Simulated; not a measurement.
# Cs2FeF6Na, r2SCAN: a self-consistent calculation at fixed positions

Program: an electronic-structure code (development build), plane waves with its own PAW datasets. The cell matches entry 1540079 of the Crystallography Open Database, at 0.979 times its volume per atom.

## Input

Lengths are in Å, energies in eV and positions fractional. Keys for the starting density, mixing and convergence are left out.

```yaml
crystal:
  lattice:
    - [0.0, 4.338011, 4.338011]
    - [4.338011, 0.0, 4.338011]
    - [4.338011, 4.338011, 0.0]
  atoms:
    - { symbol: Cs, position: [0.25, 0.25, 0.25] }
    - { symbol: Cs, position: [0.75, 0.75, 0.75] }
    - { symbol: Fe, position: [0.0, 0.0, 0.0] }
    - { symbol: F, position: [0.7769, 0.2231, 0.2231] }
    - { symbol: F, position: [0.2231, 0.7769, 0.2231] }
    - { symbol: F, position: [0.2231, 0.7769, 0.7769] }
    - { symbol: F, position: [0.7769, 0.2231, 0.7769] }
    - { symbol: F, position: [0.2231, 0.2231, 0.7769] }
    - { symbol: F, position: [0.7769, 0.7769, 0.2231] }
    - { symbol: Na, position: [0.5, 0.5, 0.5] }
kpoints:
  mp_grid: { grid: [4, 4, 4], shift: [0.0, 0.0, 0.0] }
magnetization:
  spin_polarized: false
scf:
  occupations: { method: fermi_dirac }
  lower_state_search: "off"
hamiltonian:
  pseudopotentials: { kind: paw }
  xc: r2scan
basis:
  ecutwfc: 500
```

## Result

- Free energy: -22214.6658 eV per cell, -2221.4666 eV per atom (its zero depends on the PAW datasets)
- Energy extrapolated to zero smearing: -22214.5317 eV per cell
- Valence electrons: 85
- k-points at the start of the run: 8
- Spin: not polarised

Electrons near each atom are the smooth valence density's integral over a sphere (radii in Å: Cs 1.40, Fe 1.40, F 0.96, Na 1.40). The spheres may overlap, only waves up to 11 Å⁻¹ are summed, and the values aren't ionic charges.

| Atom | Electrons |
|---|---|
| Cs 1 | 6.72 |
| Cs 2 | 6.72 |
| Fe 3 | 16.25 |
| F 4 | 6.72 |
| F 5 | 6.72 |
| F 6 | 6.72 |
| F 7 | 6.72 |
| F 8 | 6.72 |
| F 9 | 6.72 |
| Na 10 | 8.24 |

Long-wave Fourier components of the smooth valence density, as the integral over the cell of the density times exp(-iG·r), in electrons:

| h k l | d, Å | Re | Im |
|---|---|---|---|
| 0 0 1 | 5.009 | 12.5 | 0.00 |
| 0 1 0 | 5.009 | 12.5 | 0.00 |
| 1 0 0 | 5.009 | 12.5 | 0.00 |
| 1 1 1 | 5.009 | 12.5 | 0.00 |
| 0 1 1 | 4.338 | 23.6 | 0.00 |
| 1 0 1 | 4.338 | 23.6 | 0.00 |
| 1 1 0 | 4.338 | 23.6 | 0.00 |
| 0 1 -1 | 3.067 | 14.3 | 0.00 |
| 1 0 -1 | 3.067 | 14.3 | 0.00 |
| 1 1 2 | 3.067 | 14.3 | 0.00 |
| 1 2 1 | 3.067 | 14.3 | 0.00 |
| 1 -1 0 | 3.067 | 14.3 | 0.00 |
| 2 1 1 | 3.067 | 14.3 | 0.00 |
| 1 1 -1 | 2.616 | 2.54 | 0.00 |

This state isn't known to be the ground state. Spin polarisation was switched off, and a magnetic state may lie much lower.
